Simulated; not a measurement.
# Mn2Cu2, LDA: a self-consistent calculation at fixed positions

Program: an electronic-structure code (development build), plane waves with its own PAW datasets. The cell is a known structure type with other elements put in, at an estimated volume, with no exact symmetry. It was generated, and needn't be a real material.

## Input

Lengths are in Å, energies in eV and positions fractional. Keys for the starting density, mixing and convergence are left out.

```yaml
crystal:
  lattice:
    - [0.003238, 4.760838, 4.756068]
    - [2.379811, 0.002607, 2.377046]
    - [2.382518, 2.382138, -0.0001]
  atoms:
    - { symbol: Mn, position: [0.490185, 0.016503, 0.01054], spin: 3.23, spin_axis: [0.0, 0.0, 1.0] }
    - { symbol: Cu, position: [0.2437585, 0.49511, 0.525731] }
    - { symbol: Mn, position: [0.990185, 0.016503, 0.01054], spin: 3.23, spin_axis: [0.86603, 0.0, -0.5] }
    - { symbol: Cu, position: [0.7437585, 0.49511, 0.525731] }
kpoints:
  mp_grid: { grid: [4, 7, 7], shift: [0.0, 0.0, 0.0] }
magnetization:
  noncollinear: true
  spin_orbit: false
scf:
  occupations: { method: fermi_dirac, width: 0.0285 }
hamiltonian:
  pseudopotentials: { kind: paw }
  xc: lda
basis:
  ecutwfc: 420
```

## Result

The moments were held by a constraint that the input above leaves out: spin_locking {"lock_directions": true}.

- Free energy: -20790.1495 eV per cell, -5197.5374 eV per atom (its zero depends on the PAW datasets)
- Energy extrapolated to zero smearing: -20790.1452 eV per cell
- Valence electrons: 68
- k-points at the start of the run: 99
- Spin: spinor wavefunctions
- Total spin moment of the cell: about (3.2, 0.0, 1.9) μB

Electrons near each atom are the smooth valence density's integral over a sphere (radii in Å: Mn 1.40, Cu 1.40). The spheres may overlap, only waves up to 11 Å⁻¹ are summed, and the values aren't ionic charges. The spin moments are the program's own, under a smooth weight round each atom that overlaps its neighbours', so an atom can show some of a neighbour's spin and they needn't add up to the total.

| Atom | Electrons | Spin moment (x, y, z), μB |
|---|---|---|
| Mn 1 | 14.51 | 0.00, 0.00, 3.16 |
| Cu 2 | 18.97 | 0.16, 0.00, 0.11 |
| Mn 3 | 14.51 | 2.74, 0.00, -1.58 |
| Cu 4 | 18.97 | 0.18, 0.00, 0.09 |

Long-wave Fourier components of the smooth valence density, as its integral over the cell times exp(-iG·r), in electrons:

| h k l | d, Å | Re | Im |
|---|---|---|---|
| 0 0 1 | 2.749 | -7.96 | 3.20 |
| 2 1 1 | 2.749 | -8.27 | 0.55 |
| 2 0 0 | 2.747 | -8.33 | 0.23 |
| 0 1 0 | 2.745 | -8.38 | -2.90 |
| 0 1 1 | 2.380 | 42.7 | -6.31 |
| 2 0 1 | 2.380 | 43.0 | -1.13 |
| 2 1 0 | 2.378 | 43.0 | 3.14 |
| 2 1 2 | 1.685 | 31.2 | -5.52 |
| 2 0 -1 | 1.683 | 31.0 | 6.94 |
| 4 1 1 | 1.682 | 31.7 | 1.45 |
| 2 2 1 | 1.682 | 31.6 | -2.26 |
| 0 1 -1 | 1.682 | 31.3 | 3.25 |
| 2 -1 0 | 1.681 | 31.4 | 3.70 |
| 0 1 2 | 1.436 | -6.00 | 2.41 |
